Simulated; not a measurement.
# F6CaPb, PBE: a self-consistent calculation at fixed positions

Program: an electronic-structure code (development build), plane waves with its own PAW datasets. The cell is strained, with displaced atoms. It was generated, and needn't be a real material.

## Input

Lengths are in Å, energies in eV and positions fractional. Keys for the starting density, mixing and convergence are left out.

```yaml
crystal:
  lattice:
    - [-0.089845, 4.307947, 4.27262]
    - [4.370488, -0.027273, 4.210048]
    - [4.366419, 4.241306, -0.023204]
  atoms:
    - { symbol: F, position: [0.758354, 0.252552, 0.235528] }
    - { symbol: F, position: [0.282458, 0.761131, 0.248363] }
    - { symbol: F, position: [0.254313, 0.760993, 0.753987] }
    - { symbol: F, position: [0.726351, 0.227648, 0.776445] }
    - { symbol: F, position: [0.258918, 0.255725, 0.737536] }
    - { symbol: F, position: [0.759016, 0.722208, 0.255546] }
    - { symbol: Ca, position: [0.480245, 0.515089, 0.498852] }
    - { symbol: Pb, position: [0.013175, 0.966205, 0.028164] }
kpoints:
  mp_grid: { grid: [4, 4, 4], shift: [0.5, 0.0, 0.5] }
magnetization:
  spin_polarized: false
scf:
  occupations: { method: fermi_dirac }
  lower_state_search: "off"
hamiltonian:
  pseudopotentials: { kind: paw }
  xc: pbe
basis:
  ecutwfc: 420
```

## Result

- Free energy: -18576.9834 eV per cell, -2322.1229 eV per atom (its zero depends on the PAW datasets)
- Energy extrapolated to zero smearing: -18576.9833 eV per cell
- Valence electrons: 66
- k-points at the start of the run: 32
- Spin: not polarised

Electrons near each atom are the smooth valence density's integral over a sphere (radii in Å: F 0.96, Ca 1.40, Pb 1.40). The spheres may overlap, only waves up to 11 Å⁻¹ are summed, and the values aren't ionic charges.

| Atom | Electrons |
|---|---|
| F 1 | 6.64 |
| F 2 | 6.73 |
| F 3 | 6.67 |
| F 4 | 6.63 |
| F 5 | 6.67 |
| F 6 | 6.69 |
| Ca 7 | 9.02 |
| Pb 8 | 11.82 |

Long-wave Fourier components of the smooth valence density, as its integral over the cell times exp(-iG·r), in electrons:

| h k l | d, Å | Re | Im |
|---|---|---|---|
| 1 0 0 | 5.068 | 0.69 | -1.69 |
| 0 1 0 | 4.971 | 2.94 | 2.69 |
| 0 0 1 | 4.965 | 3.80 | -1.85 |
| 1 1 1 | 4.932 | 0.55 | -0.63 |
| 0 1 1 | 4.412 | 29.5 | 0.44 |
| 1 0 1 | 4.287 | 28.9 | -0.70 |
| 1 1 0 | 4.252 | 28.5 | 0.33 |
| 1 -1 0 | 3.108 | 1.64 | -1.65 |
| 1 0 -1 | 3.092 | 1.81 | 3.63 |
| 1 1 2 | 3.042 | 2.18 | 1.02 |
| 2 1 1 | 3.033 | 2.62 | 0.23 |
| 1 2 1 | 3.032 | 1.77 | 0.39 |
| 0 1 -1 | 3.006 | 1.81 | -0.32 |
| 1 -1 -1 | 2.677 | -0.64 | -1.96 |

This state isn't known to be the ground state.
